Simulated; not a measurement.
# Nb4As8Ir4, a composed functional: a self-consistent calculation at fixed positions

Program: an electronic-structure code (development build), plane waves with its own PAW datasets. The cell is a known structure type with other elements put in, then strained and with its atoms displaced. It was generated, and needn't be a real material.

## Input

Lengths are in Å, energies in eV and positions fractional. Keys for the starting density, mixing and convergence are left out.

```yaml
crystal:
  lattice:
    - [5.6252, -0.073907, 0.016183]
    - [-0.046126, 3.509079, -0.095687]
    - [0.035956, -0.340658, 13.198012]
  atoms:
    - { symbol: Nb, position: [0.017723, 0.2839, 0.164026] }
    - { symbol: Nb, position: [0.480352, 0.748181, 0.671779] }
    - { symbol: Nb, position: [0.52154, 0.257122, 0.327258] }
    - { symbol: Nb, position: [0.007753, 0.78851, 0.823475] }
    - { symbol: As, position: [0.147795, 0.2508, 0.696949] }
    - { symbol: As, position: [0.365362, 0.74138, 0.190155] }
    - { symbol: As, position: [0.655706, 0.231995, 0.811297] }
    - { symbol: As, position: [0.820907, 0.765828, 0.302515] }
    - { symbol: Ir, position: [0.011692, 0.230001, 0.423516] }
    - { symbol: Ir, position: [0.48437, 0.757029, 0.905967] }
    - { symbol: Ir, position: [0.505838, 0.243833, 0.083016] }
    - { symbol: Ir, position: [0.979409, 0.740421, 0.588613] }
    - { symbol: As, position: [0.177856, 0.238715, 0.971077] }
    - { symbol: As, position: [0.3183, 0.72855, 0.465841] }
    - { symbol: As, position: [0.700985, 0.250052, 0.534479] }
    - { symbol: As, position: [0.78837, 0.760711, 0.032371] }
kpoints:
  mp_grid: { grid: [3, 5, 2], shift: [0.5, 0.0, 0.0] }
magnetization:
  spin_polarized: false
scf:
  occupations: { method: cold, width: 0.0779 }
  lower_state_search: "off"
hamiltonian:
  pseudopotentials: { kind: paw }
  xc: { exchange: r2scan, correlation: pbe }
basis:
  ecutwfc: 500
```

## Result

- Free energy: -104957.6297 eV per cell, -6559.8519 eV per atom (its zero depends on the PAW datasets)
- Energy extrapolated to zero smearing: -104957.6310 eV per cell
- Valence electrons: 240
- k-points at the start of the run: 16
- Spin: not polarised

Electrons near each atom are the smooth valence density's integral over a sphere (radii in Å: Nb 1.40, As 1.40, Ir 1.40). The spheres may overlap, only waves up to 11 Å⁻¹ are summed, and the values aren't ionic charges.

| Atom | Electrons |
|---|---|
| Nb 1 | 11.31 |
| Nb 2 | 11.34 |
| Nb 3 | 11.48 |
| Nb 4 | 11.44 |
| As 5 | 14.76 |
| As 6 | 14.73 |
| As 7 | 14.73 |
| As 8 | 14.62 |
| Ir 9 | 16.30 |
| Ir 10 | 16.39 |
| Ir 11 | 16.48 |
| Ir 12 | 16.37 |
| As 13 | 14.50 |
| As 14 | 14.41 |
| As 15 | 14.66 |
| As 16 | 14.53 |

Long-wave Fourier components of the smooth valence density, as its integral over the cell times exp(-iG·r), in electrons:

| h k l | d, Å | Re | Im |
|---|---|---|---|
| 0 0 1 | 13.184 | 1.10 | 2.16 |
| 0 0 2 | 6.592 | 12.9 | -1.72 |
| 1 0 0 | 5.624 | -3.01 | 2.25 |
| 1 0 1 | 5.181 | -18.7 | 2.75 |
| 1 0 -1 | 5.164 | -24.2 | -6.33 |
| 0 0 3 | 4.395 | -3.61 | -2.46 |
| 1 0 2 | 4.288 | -3.88 | -2.54 |
| 1 0 -2 | 4.269 | 9.15 | 2.80 |
| 0 1 0 | 3.505 | 3.24 | -0.09 |
| 1 0 3 | 3.470 | 0.04 | 0.16 |
| 1 0 -3 | 3.455 | 10.5 | 3.42 |
| 0 1 -1 | 3.432 | 3.40 | -3.97 |
| 0 1 1 | 3.343 | 3.27 | 2.66 |
| 0 0 4 | 3.296 | 0.05 | -2.04 |

This state isn't known to be the ground state.
